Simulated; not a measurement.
# P2Cu2Li, PBE: a self-consistent calculation at fixed positions

Program: an electronic-structure code (development build), plane waves with its own PAW datasets. The cell matches entry 2107157 of the Crystallography Open Database, at 1.019 times its volume per atom.

## Input

Lengths are in Å, energies in eV and positions fractional. Keys for the starting density, mixing and convergence are left out.

```yaml
crystal:
  lattice:
    - [0.0, 3.911391, 0.0]
    - [3.911391, 0.0, 0.0]
    - [1.955696, 1.955696, -4.804963]
  atoms:
    - { symbol: P, position: [0.388, 0.388, 0.224] }
    - { symbol: P, position: [0.612, 0.612, 0.776] }
    - { symbol: Cu, position: [0.75, 0.25, 0.5] }
    - { symbol: Cu, position: [0.25, 0.75, 0.5] }
    - { symbol: Li, position: [0.0, 0.0, 0.0] }
kpoints:
  mp_grid: { grid: [5, 5, 4], shift: [0.0, 0.0, 0.0] }
magnetization:
  spin_polarized: false
scf:
  occupations: { method: fermi_dirac, width: 0.0868 }
  lower_state_search: "off"
hamiltonian:
  pseudopotentials: { kind: paw }
  xc: pbe
basis:
  ecutwfc: 420
```

## Result

- Free energy: -14968.0685 eV per cell, -2993.6137 eV per atom (its zero depends on the PAW datasets)
- Energy extrapolated to zero smearing: -14968.0525 eV per cell
- Valence electrons: 51
- k-points at the start of the run: 33
- Spin: not polarised

Electrons near each atom are the smooth valence density's integral over a sphere (radii in Å: P 1.39, Cu 1.40, Li 1.40). The spheres may overlap, only waves up to 11 Å⁻¹ are summed, and the values aren't ionic charges.

| Atom | Electrons |
|---|---|
| P 1 | 4.83 |
| P 2 | 4.83 |
| Cu 3 | 18.83 |
| Cu 4 | 18.83 |
| Li 5 | 2.53 |

Long-wave Fourier components of the smooth valence density, as its integral over the cell times exp(-iG·r), in electrons:

| h k l | d, Å | Re | Im |
|---|---|---|---|
| 0 0 1 | 4.805 | -30.5 | 0.00 |
| 0 1 0 | 3.623 | -1.77 | 0.00 |
| 0 1 1 | 3.623 | -1.77 | 0.00 |
| 1 0 0 | 3.623 | -1.77 | 0.00 |
| 1 0 1 | 3.623 | -1.77 | 0.00 |
| 1 1 1 | 2.766 | -23.4 | 0.00 |
| 1 -1 0 | 2.766 | -23.4 | 0.00 |
| 0 1 2 | 2.478 | 2.72 | 0.00 |
| 1 0 2 | 2.478 | 2.72 | 0.00 |
| 0 1 -1 | 2.478 | 2.71 | 0.00 |
| 1 0 -1 | 2.478 | 2.71 | 0.00 |
| 0 0 2 | 2.402 | 25.5 | 0.00 |
| 1 1 0 | 2.397 | 27.7 | 0.00 |
| 1 1 2 | 2.397 | 27.7 | 0.00 |

This state isn't known to be the ground state.
